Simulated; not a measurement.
# Fe6Ge2, r2SCAN: a self-consistent calculation at fixed positions

Program: an electronic-structure code (development build), plane waves with its own PAW datasets. The cell matches entry 1001144 of the Crystallography Open Database, at 1.014 times its volume per atom.

## Input

Lengths are in Å, energies in eV and positions fractional. Keys for the starting density, mixing and convergence are left out.

```yaml
crystal:
  lattice:
    - [5.192592, 0.0, 0.0]
    - [-2.596296, 4.496921, 0.0]
    - [0.0, 0.0, 4.24127]
  atoms:
    - { symbol: Fe, position: [0.839, 0.678, 0.25] }
    - { symbol: Fe, position: [0.161, 0.839, 0.75] }
    - { symbol: Fe, position: [0.322, 0.161, 0.25] }
    - { symbol: Fe, position: [0.161, 0.322, 0.75] }
    - { symbol: Fe, position: [0.839, 0.161, 0.25] }
    - { symbol: Fe, position: [0.678, 0.839, 0.75] }
    - { symbol: Ge, position: [0.3333, 0.6667, 0.25] }
    - { symbol: Ge, position: [0.6666, 0.3333, 0.75] }
kpoints:
  mp_grid: { grid: [4, 4, 4], shift: [0.0, 0.0, 0.0] }
magnetization:
  spin_polarized: false
scf:
  occupations: { method: fermi_dirac, width: 0.0216 }
  lower_state_search: "off"
hamiltonian:
  pseudopotentials: { kind: paw }
  xc: r2scan
basis:
  ecutwfc: 500
```

## Result

- Free energy: -35515.2224 eV per cell, -4439.4028 eV per atom (its zero depends on the PAW datasets)
- Energy extrapolated to zero smearing: -35515.1928 eV per cell
- Valence electrons: 124
- k-points at the start of the run: 21
- Spin: not polarised

Electrons near each atom are the smooth valence density's integral over a sphere (radii in Å: Fe 1.40, Ge 1.40). The spheres may overlap, only waves up to 11 Å⁻¹ are summed, and the values aren't ionic charges.

| Atom | Electrons |
|---|---|
| Fe 1 | 15.91 |
| Fe 2 | 15.91 |
| Fe 3 | 15.91 |
| Fe 4 | 15.91 |
| Fe 5 | 15.91 |
| Fe 6 | 15.91 |
| Ge 7 | 13.26 |
| Ge 8 | 13.26 |

Long-wave Fourier components of the smooth valence density, as its integral over the cell times exp(-iG·r), in electrons:

| h k l | d, Å | Re | Im |
|---|---|---|---|
| 0 1 0 | 4.497 | 5.48 | 0.00 |
| 1 0 0 | 4.497 | 5.48 | 0.00 |
| 1 -1 0 | 4.497 | 5.48 | 0.00 |
| 0 1 1 | 3.086 | -1.52 | 0.00 |
| 0 1 -1 | 3.086 | 1.52 | 0.00 |
| 1 0 1 | 3.086 | 1.53 | -0.01 |
| 1 0 -1 | 3.086 | -1.53 | 0.01 |
| 1 -1 1 | 3.086 | -1.53 | 0.01 |
| 1 -1 -1 | 3.086 | 1.53 | -0.01 |
| 1 1 0 | 2.596 | -2.94 | 0.01 |
| 1 -2 0 | 2.596 | -2.94 | 0.01 |
| 2 -1 0 | 2.596 | -2.94 | 0.01 |
| 0 2 0 | 2.248 | -35.8 | 0.00 |
| 2 0 0 | 2.248 | -35.7 | -0.01 |

This state isn't known to be the ground state.
